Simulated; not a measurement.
# TbBi2ClO4, PBE: a self-consistent calculation at fixed positions

Program: an electronic-structure code (development build), plane waves with its own PAW datasets. The cell is strained, with displaced atoms. It was generated, and needn't be a real material.

## Input

Lengths are in Å, energies in eV and positions fractional. Keys for the starting density, mixing and convergence are left out.

```yaml
crystal:
  lattice:
    - [3.907169, 0.002162, -0.002893]
    - [0.002162, 3.906767, -0.003981]
    - [-0.006674, -0.009186, 9.008975]
  atoms:
    - { symbol: Tb, position: [0.944669, 0.951915, 0.006267] }
    - { symbol: Bi, position: [0.47234, 0.55686, 0.693646] }
    - { symbol: Bi, position: [0.543633, 0.481463, 0.270741] }
    - { symbol: Cl, position: [0.029277, 0.984361, 0.515639] }
    - { symbol: O, position: [0.501958, 0.993825, 0.844131] }
    - { symbol: O, position: [0.975821, 0.541623, 0.843494] }
    - { symbol: O, position: [0.507402, 0.03734, 0.161017] }
    - { symbol: O, position: [0.036274, 0.461092, 0.128965] }
kpoints:
  mp_grid: { grid: [5, 5, 2], shift: [0.5, 0.5, 0.5] }
magnetization:
  spin_polarized: false
scf:
  occupations: { method: fermi_dirac }
  lower_state_search: "off"
hamiltonian:
  pseudopotentials: { kind: paw }
  xc: pbe
basis:
  ecutwfc: 420
```

## Result

- Free energy: -38084.5400 eV per cell, -4760.5675 eV per atom (its zero depends on the PAW datasets)
- Energy extrapolated to zero smearing: -38084.1631 eV per cell
- Valence electrons: 80
- k-points at the start of the run: 25
- Spin: not polarised

Electrons near each atom are the smooth valence density's integral over a sphere (radii in Å: Tb 1.40, Bi 1.40, Cl 1.28, O 0.95). The spheres may overlap, only waves up to 11 Å⁻¹ are summed, and the values aren't ionic charges.

| Atom | Electrons |
|---|---|
| Tb 1 | 17.03 |
| Bi 2 | 12.62 |
| Bi 3 | 12.81 |
| Cl 4 | 6.20 |
| O 5 | 5.62 |
| O 6 | 5.61 |
| O 7 | 5.75 |
| O 8 | 5.66 |

Long-wave Fourier components of the smooth valence density, as its integral over the cell times exp(-iG·r), in electrons:

| h k l | d, Å | Re | Im |
|---|---|---|---|
| 0 0 1 | 9.009 | 18.4 | -0.18 |
| 0 0 2 | 4.505 | -5.50 | -6.57 |
| 1 0 0 | 3.907 | -1.67 | 4.71 |
| 0 1 0 | 3.907 | -0.88 | 5.95 |
| 0 1 -1 | 3.587 | 18.8 | 1.43 |
| 1 0 -1 | 3.587 | 10.2 | 4.38 |
| 1 0 1 | 3.583 | 16.0 | 6.18 |
| 0 1 1 | 3.582 | 4.86 | 2.26 |
| 0 0 3 | 3.003 | 1.20 | 1.46 |
| 0 1 -2 | 2.954 | 26.4 | 0.83 |
| 1 0 -2 | 2.954 | 31.4 | 0.85 |
| 1 0 2 | 2.949 | 25.9 | 3.00 |
| 0 1 2 | 2.948 | 24.4 | 4.29 |
| 1 1 0 | 2.764 | 9.01 | 5.37 |

This state isn't known to be the ground state.
